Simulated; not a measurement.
# KCd4P3, PBE with spin-orbit coupling: a self-consistent calculation at fixed positions

Program: an electronic-structure code (development build), plane waves with its own PAW datasets. The cell is strained, with displaced atoms. It was generated, and needn't be a real material.

## Input

Lengths are in Å, energies in eV and positions fractional. Keys for the starting density, mixing and convergence are left out.

```yaml
crystal:
  lattice:
    - [4.276475, -0.017385, -0.005359]
    - [-2.153293, 3.810301, -0.017453]
    - [-2.157773, 1.21292, 11.670276]
  atoms:
    - { symbol: K, position: [0.471043, 0.48665, 0.477111] }
    - { symbol: Cd, position: [0.029858, 0.857271, 0.256922] }
    - { symbol: Cd, position: [0.859448, 0.993061, 0.742874] }
    - { symbol: Cd, position: [0.287867, 0.722664, 0.885725] }
    - { symbol: Cd, position: [0.675761, 0.267119, 0.100467] }
    - { symbol: P, position: [0.188585, 0.746117, 0.705896] }
    - { symbol: P, position: [0.817927, 0.224209, 0.32452] }
    - { symbol: P, position: [0.99051, 0.934101, 0.002417] }
kpoints:
  mp_grid: { grid: [5, 5, 2], shift: [0.0, 0.5, 0.5] }
magnetization:
  noncollinear: true
  spin_orbit: true
scf:
  occupations: { method: fermi_dirac }
hamiltonian:
  pseudopotentials: { kind: paw_fr }
  xc: pbe
basis:
  ecutwfc: 420
```

## Result

- Free energy: -36833.0134 eV per cell, -4604.1267 eV per atom (its zero depends on the PAW datasets)
- Energy extrapolated to zero smearing: -36833.0126 eV per cell
- Valence electrons: 104
- k-points at the start of the run: 25
- Spin: spinor wavefunctions, with every site's spin moment under 0.01 μB

Electrons near each atom are the smooth valence density's integral over a sphere (radii in Å: K 1.40, Cd 1.40, P 1.39). The spheres may overlap, only waves up to 11 Å⁻¹ are summed, and the values aren't ionic charges.

| Atom | Electrons |
|---|---|
| K 1 | 7.88 |
| Cd 2 | 18.83 |
| Cd 3 | 18.95 |
| Cd 4 | 19.09 |
| Cd 5 | 18.74 |
| P 6 | 5.05 |
| P 7 | 4.56 |
| P 8 | 4.45 |

Long-wave Fourier components of the smooth valence density, as its integral over the cell times exp(-iG·r), in electrons:

| h k l | d, Å | Re | Im |
|---|---|---|---|
| 0 0 1 | 11.674 | 21.4 | 0.31 |
| 0 0 2 | 5.837 | -22.3 | 3.73 |
| 0 0 3 | 3.891 | -7.14 | -5.93 |
| 0 1 0 | 3.784 | 17.4 | 13.1 |
| 1 -1 -1 | 3.718 | 7.98 | -4.05 |
| 0 1 1 | 3.707 | -8.79 | 5.85 |
| 1 0 0 | 3.691 | 13.0 | 6.70 |
| 1 -1 0 | 3.660 | -5.72 | -4.11 |
| 1 0 -1 | 3.639 | -9.02 | 3.04 |
| 0 1 -1 | 3.501 | 15.4 | -4.72 |
| 1 -1 -2 | 3.436 | 1.57 | 0.80 |
| 1 0 1 | 3.410 | 5.10 | -2.43 |
| 0 1 2 | 3.326 | -52.7 | -17.1 |
| 1 -1 1 | 3.303 | -51.7 | -3.43 |

This state isn't known to be the ground state.
